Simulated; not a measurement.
# O2Pa2Br6, Hartree-Fock: a self-consistent calculation at fixed positions

Program: an electronic-structure code (development build), plane waves with its own PAW datasets. The cell matches entry 2106490 of the Crystallography Open Database, at 0.987 times its volume per atom.

## Input

Lengths are in Å, energies in eV and positions fractional. Keys for the starting density, mixing and convergence are left out.

```yaml
crystal:
  lattice:
    - [0.0, 3.853748, 0.0]
    - [8.417816, -1.926874, 0.0]
    - [3.730599, 0.0, -8.510661]
  atoms:
    - { symbol: O, position: [0.731, 0.462, 0.579] }
    - { symbol: O, position: [0.269, 0.538, 0.421] }
    - { symbol: Pa, position: [0.196, 0.392, 0.6849] }
    - { symbol: Pa, position: [0.804, 0.608, 0.3151] }
    - { symbol: Br, position: [0.33, 0.66, 0.7505] }
    - { symbol: Br, position: [0.67, 0.34, 0.2495] }
    - { symbol: Br, position: [0.6169, 0.2338, 0.9341] }
    - { symbol: Br, position: [0.3831, 0.7662, 0.0659] }
    - { symbol: Br, position: [0.0479, 0.0958, 0.6497] }
    - { symbol: Br, position: [0.9521, 0.9042, 0.3503] }
kpoints:
  mp_grid: { grid: [3, 1, 1], shift: [0, 0, 0] }
magnetization:
  spin_polarized: false
scf:
  occupations: { method: gaussian, width: 0.1557 }
hamiltonian:
  pseudopotentials: { kind: paw }
  xc: hf
basis:
  ecutwfc: 420
```

## Result

The hybrid ran on the mesh above. Its free energy and density were then corrected to a 5×3×2 mesh, by adding the change that a PBE run showed between the two meshes.

- Free energy: -44568.6430 eV per cell, -4456.8643 eV per atom (its zero depends on the PAW datasets)
- Valence electrons: 80
- k-points at the start of the run: 2
- Spin: not polarised

Electrons near each atom are the smooth valence density's integral over a sphere (radii in Å: O 0.95, Pa 1.40, Br 1.40). The spheres may overlap, only waves up to 11 Å⁻¹ are summed, and the values aren't ionic charges.

| Atom | Electrons |
|---|---|
| O 1 | 6.04 |
| O 2 | 6.04 |
| Pa 3 | 9.44 |
| Pa 4 | 9.44 |
| Br 5 | 6.26 |
| Br 6 | 6.26 |
| Br 7 | 6.23 |
| Br 8 | 6.23 |
| Br 9 | 6.22 |
| Br 10 | 6.22 |

Long-wave Fourier components of the smooth valence density, as its integral over the cell times exp(-iG·r), in electrons:

| h k l | d, Å | Re | Im |
|---|---|---|---|
| 0 0 1 | 8.511 | -14.9 | 0.00 |
| 0 1 0 | 7.710 | -22.8 | 0.00 |
| 0 1 1 | 7.373 | 24.7 | 0.00 |
| 0 1 -1 | 4.830 | -0.32 | 0.00 |
| 0 1 2 | 4.585 | -1.56 | 0.00 |
| 0 0 2 | 4.255 | -9.67 | 0.00 |
| 0 2 1 | 4.202 | -18.1 | 0.00 |
| 0 2 0 | 3.855 | 3.33 | 0.00 |
| 1 0 0 | 3.739 | 0.68 | 0.00 |
| 1 -1 0 | 3.739 | 0.68 | 0.00 |
| 0 2 2 | 3.687 | 6.92 | 0.00 |
| 1 0 1 | 3.553 | 1.66 | 0.00 |
| 1 -1 -1 | 3.553 | 1.66 | 0.00 |
| 1 0 -1 | 3.307 | -18.8 | 0.00 |

This state isn't known to be the ground state.
